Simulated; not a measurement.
# Co2W2O8, PBE +U: a self-consistent calculation at fixed positions

Program: an electronic-structure code (development build), plane waves with its own PAW datasets. The cell is a known structure type with other elements put in, at an estimated volume. It was generated, and needn't be a real material.

## Input

Lengths are in Å, energies in eV and positions fractional. Keys for the starting density, mixing and convergence are left out.

```yaml
crystal:
  lattice:
    - [4.83249586, 0.0, 0.0]
    - [0.0, 5.76672258, 0.0]
    - [-0.09951921, 0.0, 5.00097245]
  atoms:
    - { symbol: Co, position: [0.5, 0.6849, 0.25] }
    - { symbol: Co, position: [0.5, 0.3151, 0.75] }
    - { symbol: W, position: [0.0, 0.18, 0.25] }
    - { symbol: W, position: [0.0, 0.82, 0.75] }
    - { symbol: O, position: [0.211, 0.102, 0.941] }
    - { symbol: O, position: [0.789, 0.102, 0.559] }
    - { symbol: O, position: [0.789, 0.898, 0.059] }
    - { symbol: O, position: [0.211, 0.898, 0.441] }
    - { symbol: O, position: [0.25, 0.375, 0.392] }
    - { symbol: O, position: [0.75, 0.375, 0.108] }
    - { symbol: O, position: [0.75, 0.625, 0.608] }
    - { symbol: O, position: [0.25, 0.625, 0.892] }
kpoints:
  mp_grid: { grid: [4, 3, 4], shift: [0.0, 0.0, 0.0] }
magnetization:
  spin_polarized: true
scf:
  occupations: { method: fermi_dirac }
hamiltonian:
  pseudopotentials: { kind: paw }
  xc: pbe
  hubbard:
    projectors: all-electron-ortho-atomic
    sites: [{ species: Co, l: d, u: 2.65, j: 0.4 }]
basis:
  ecutwfc: 420
```

## Result

- Free energy: -35560.8659 eV per cell, -2963.4055 eV per atom (its zero depends on the PAW datasets)
- Energy extrapolated to zero smearing: -35560.8659 eV per cell
- Valence electrons: 110
- k-points at the start of the run: 26 (the crystal's symmetry wasn't imposed)
- Spin: collinear
- Total spin moment of the cell: about 0.0 μB

Electrons near each atom are the smooth valence density's integral over a sphere (radii in Å: Co 1.39, W 1.40, O 0.95). The spheres may overlap, only waves up to 11 Å⁻¹ are summed, and the values aren't ionic charges. The spin moments are the program's own, from other spheres that don't overlap.

| Atom | Electrons | Spin moment, μB |
|---|---|---|
| Co 1 | 16.05 | 2.58 |
| Co 2 | 16.05 | -2.58 |
| W 3 | 13.62 | -0.01 |
| W 4 | 13.62 | 0.01 |
| O 5 | 5.78 | -0.03 |
| O 6 | 5.77 | -0.02 |
| O 7 | 5.77 | 0.02 |
| O 8 | 5.78 | 0.03 |
| O 9 | 5.77 | 0.00 |
| O 10 | 5.77 | -0.01 |
| O 11 | 5.77 | 0.01 |
| O 12 | 5.77 | 0.00 |

Long-wave Fourier components of the smooth valence density, as its integral over the cell times exp(-iG·r), in electrons:

| h k l | d, Å | Re | Im |
|---|---|---|---|
| 0 1 0 | 5.767 | -0.45 | 0.00 |
| 1 0 0 | 4.832 | -3.46 | 0.00 |
| 0 1 1 | 3.778 | 4.55 | 0.02 |
| 0 1 -1 | 3.778 | -4.55 | 0.02 |
| 1 1 0 | 3.704 | 21.9 | -0.01 |
| 1 -1 0 | 3.704 | 21.9 | -0.01 |
| 1 1 -1 | 2.998 | 34.7 | -0.01 |
| 1 -1 -1 | 2.998 | -34.7 | 0.01 |
| 1 1 1 | 2.955 | -34.1 | -0.03 |
| 1 -1 1 | 2.955 | 34.1 | 0.03 |
| 0 2 0 | 2.883 | -20.5 | 0.00 |
| 0 0 2 | 2.501 | -19.1 | -0.01 |
| 0 2 1 | 2.498 | -10.0 | 0.02 |
| 0 2 -1 | 2.498 | 10.0 | 0.02 |

This state isn't known to be the ground state.
